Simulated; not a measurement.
# Cu5Gd, r2SCAN: a self-consistent calculation at fixed positions

Program: an electronic-structure code (development build), plane waves with its own PAW datasets. The cell matches entry 2311047 of the Crystallography Open Database, at 0.996 times its volume per atom.

## Input

Lengths are in Å, energies in eV and positions fractional. Keys for the starting density, mixing and convergence are left out.

```yaml
crystal:
  lattice:
    - [5.01201628, 0.0, 0.0]
    - [-2.50600814, 4.34053794, 0.0]
    - [0.0, 0.0, 4.11209068]
  atoms:
    - { symbol: Cu, position: [0.3333, 0.6667, 0.0], spin: 1.0 }
    - { symbol: Cu, position: [0.6666, 0.3333, 0.0], spin: 1.0 }
    - { symbol: Gd, position: [0.0, 0.0, 0.0], spin: -7.0 }
    - { symbol: Cu, position: [0.5, 0.0, 0.5], spin: 1.0 }
    - { symbol: Cu, position: [0.5, 0.5, 0.5], spin: 1.0 }
    - { symbol: Cu, position: [0.0, 0.5, 0.5], spin: 1.0 }
kpoints:
  mp_grid: { grid: [4, 4, 5], shift: [0.0, 0.0, 0.5] }
magnetization:
  spin_polarized: true
scf:
  occupations: { method: fermi_dirac }
  lower_state_search: "off"
hamiltonian:
  pseudopotentials: { kind: paw }
  xc: r2scan
basis:
  ecutwfc: 500
```

## Result

- Free energy: -42503.3578 eV per cell, -7083.8930 eV per atom (its zero depends on the PAW datasets)
- Energy extrapolated to zero smearing: -42503.2941 eV per cell
- Valence electrons: 113
- k-points at the start of the run: 21
- Spin: collinear
- Total spin moment of the cell: about -8.0 μB

Electrons near each atom are the smooth valence density's integral over a sphere (radii in Å: Cu 1.40, Gd 1.40). The spheres may overlap, only waves up to 11 Å⁻¹ are summed, and the values aren't ionic charges. The spin moments are the program's own, from other spheres that don't overlap.

| Atom | Electrons | Spin moment, μB |
|---|---|---|
| Cu 1 | 18.79 | -0.04 |
| Cu 2 | 18.79 | -0.04 |
| Gd 3 | 15.72 | -7.15 |
| Cu 4 | 18.83 | -0.07 |
| Cu 5 | 18.83 | -0.07 |
| Cu 6 | 18.83 | -0.07 |

Long-wave Fourier components of the smooth valence density, as its integral over the cell times exp(-iG·r), in electrons:

| h k l | d, Å | Re | Im |
|---|---|---|---|
| 0 1 0 | 4.340 | -19.9 | 0.00 |
| 1 0 0 | 4.340 | -19.9 | -0.01 |
| 1 -1 0 | 4.340 | -19.9 | -0.01 |
| 0 0 1 | 4.112 | -3.36 | 0.00 |
| 0 1 1 | 2.985 | 10.3 | 0.00 |
| 0 1 -1 | 2.985 | 10.3 | 0.00 |
| 1 0 1 | 2.985 | 10.3 | 0.00 |
| 1 0 -1 | 2.985 | 10.3 | 0.00 |
| 1 -1 1 | 2.985 | 10.3 | 0.00 |
| 1 -1 -1 | 2.985 | 10.3 | 0.00 |
| 1 1 0 | 2.506 | 21.9 | 0.01 |
| 1 -2 0 | 2.506 | 21.9 | 0.01 |
| 2 -1 0 | 2.506 | 21.9 | 0.02 |
| 0 2 0 | 2.170 | 31.5 | 0.00 |

This state isn't known to be the ground state.
